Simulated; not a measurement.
# B2TmRb, PBE: a self-consistent calculation at fixed positions

Program: an electronic-structure code (development build), plane waves with its own PAW datasets. The cell is a known structure type with other elements put in, then strained and with its atoms displaced. It was generated, and needn't be a real material.

## Input

Lengths are in Å, energies in eV and positions fractional. Keys for the starting density, mixing and convergence are left out.

```yaml
crystal:
  lattice:
    - [1.73465, 3.00555, -0.003606]
    - [-1.726719, 3.000971, 0.000313]
    - [-0.01001, -2.005748, 6.515052]
  atoms:
    - { symbol: B, position: [0.273542, 0.167221, 0.693563] }
    - { symbol: B, position: [0.849379, 0.728718, 0.307673] }
    - { symbol: Tm, position: [0.509957, 0.479399, 0.496789] }
    - { symbol: Rb, position: [0.994494, 0.971237, 0.990599] }
kpoints:
  mp_grid: { grid: [6, 6, 3], shift: [0.5, 0.5, 0.5] }
magnetization:
  spin_polarized: false
scf:
  occupations: { method: fermi_dirac }
  lower_state_search: "off"
hamiltonian:
  pseudopotentials: { kind: paw }
  xc: pbe
basis:
  ecutwfc: 420
```

## Result

- Free energy: -16484.0243 eV per cell, -4121.0061 eV per atom (its zero depends on the PAW datasets)
- Energy extrapolated to zero smearing: -16483.8862 eV per cell
- Valence electrons: 38
- k-points at the start of the run: 54
- Spin: not polarised

Electrons near each atom are the smooth valence density's integral over a sphere (radii in Å: B 1.15, Tm 1.40, Rb 1.40). The spheres may overlap, only waves up to 11 Å⁻¹ are summed, and the values aren't ionic charges.

| Atom | Electrons |
|---|---|
| B 1 | 2.58 |
| B 2 | 2.60 |
| Tm 3 | 21.36 |
| Rb 4 | 7.63 |

Long-wave Fourier components of the smooth valence density, as its integral over the cell times exp(-iG·r), in electrons:

| h k l | d, Å | Re | Im |
|---|---|---|---|
| 0 0 1 | 6.514 | -15.4 | 0.02 |
| 0 0 2 | 3.257 | 18.7 | 1.22 |
| 1 1 -1 | 2.969 | -11.7 | -0.09 |
| 1 0 0 | 2.966 | -10.8 | 0.81 |
| 0 1 0 | 2.962 | -10.9 | -1.07 |
| 1 0 -1 | 2.872 | 16.9 | -0.38 |
| 1 1 0 | 2.870 | 16.8 | 2.00 |
| 0 1 -1 | 2.863 | 16.7 | 1.30 |
| 1 1 -2 | 2.560 | 19.4 | 0.60 |
| 0 1 1 | 2.555 | 18.7 | 3.43 |
| 1 0 1 | 2.555 | 18.9 | -0.95 |
| 1 0 -2 | 2.384 | -9.83 | 0.87 |
| 1 1 1 | 2.380 | -9.47 | -0.49 |
| 0 1 -2 | 2.376 | -9.76 | -0.74 |

This state isn't known to be the ground state.
